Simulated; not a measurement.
# IrO6Ba2Sr, r2SCANh: a self-consistent calculation at fixed positions

Program: an electronic-structure code (development build), plane waves with its own PAW datasets. The cell is strained, with displaced atoms. It was generated, and needn't be a real material.

## Input

Lengths are in Å, energies in eV and positions fractional. Keys for the starting density, mixing and convergence are left out.

```yaml
crystal:
  lattice:
    - [5.990401, 0.045487, 0.050317]
    - [2.991215, 5.342714, -0.047425]
    - [3.006028, 1.710395, 5.08048]
  atoms:
    - { symbol: Ir, position: [0.453653, 0.482507, 0.558944] }
    - { symbol: O, position: [0.716008, 0.776481, 0.229677] }
    - { symbol: O, position: [0.239037, 0.742738, 0.755096] }
    - { symbol: O, position: [0.674133, 0.304209, 0.714814] }
    - { symbol: O, position: [0.311752, 0.219666, 0.726624] }
    - { symbol: O, position: [0.28038, 0.758262, 0.266178] }
    - { symbol: O, position: [0.706068, 0.270725, 0.248343] }
    - { symbol: Ba, position: [0.210167, 0.229501, 0.304422] }
    - { symbol: Ba, position: [0.768096, 0.671262, 0.778385] }
    - { symbol: Sr, position: [0.996711, 0.991789, 0.962571] }
kpoints:
  mp_grid: { grid: [2, 2, 2], shift: [0, 0, 0] }
magnetization:
  spin_polarized: false
scf:
  occupations: { method: fermi_dirac }
hamiltonian:
  pseudopotentials: { kind: paw }
  xc: r2scanh
basis:
  ecutwfc: 500
```

## Result

The hybrid ran on the mesh above. Its free energy and density were then corrected to a 4×4×4 mesh, by adding the change that an r2SCAN run showed between the two meshes.

- Free energy: -30842.3704 eV per cell, -3084.2370 eV per atom (its zero depends on the PAW datasets)
- Valence electrons: 83
- k-points at the start of the run: 8
- Spin: not polarised

Electrons near each atom are the smooth valence density's integral over a sphere (radii in Å: Ir 1.40, O 0.95, Ba 1.40, Sr 1.40). The spheres may overlap, only waves up to 11 Å⁻¹ are summed, and the values aren't ionic charges.

| Atom | Electrons |
|---|---|
| Ir 1 | 17.06 |
| O 2 | 5.59 |
| O 3 | 5.78 |
| O 4 | 5.98 |
| O 5 | 5.77 |
| O 6 | 5.56 |
| O 7 | 5.57 |
| Ba 8 | 7.31 |
| Ba 9 | 7.32 |
| Sr 10 | 8.60 |

Long-wave Fourier components of the smooth valence density, as its integral over the cell times exp(-iG·r), in electrons:

| h k l | d, Å | Re | Im |
|---|---|---|---|
| 0 0 1 | 5.078 | -8.14 | 6.35 |
| 0 1 0 | 5.069 | -8.91 | -1.26 |
| 1 1 1 | 4.942 | -10.1 | 1.75 |
| 1 0 0 | 4.888 | -11.3 | -3.81 |
| 1 0 1 | 4.346 | 19.7 | 3.29 |
| 1 1 0 | 4.325 | 18.2 | 2.80 |
| 0 1 1 | 4.299 | 17.7 | -1.26 |
| 0 1 -1 | 3.142 | 11.6 | 10.9 |
| 1 1 2 | 3.071 | 12.2 | -1.46 |
| 1 2 1 | 3.060 | 10.8 | 2.83 |
| 1 -1 0 | 3.042 | 12.4 | -5.37 |
| 1 0 -1 | 3.038 | 10.0 | 8.14 |
| 2 1 1 | 2.995 | 13.5 | 7.63 |
| 1 0 2 | 2.658 | 4.06 | 7.71 |

This state isn't known to be the ground state.
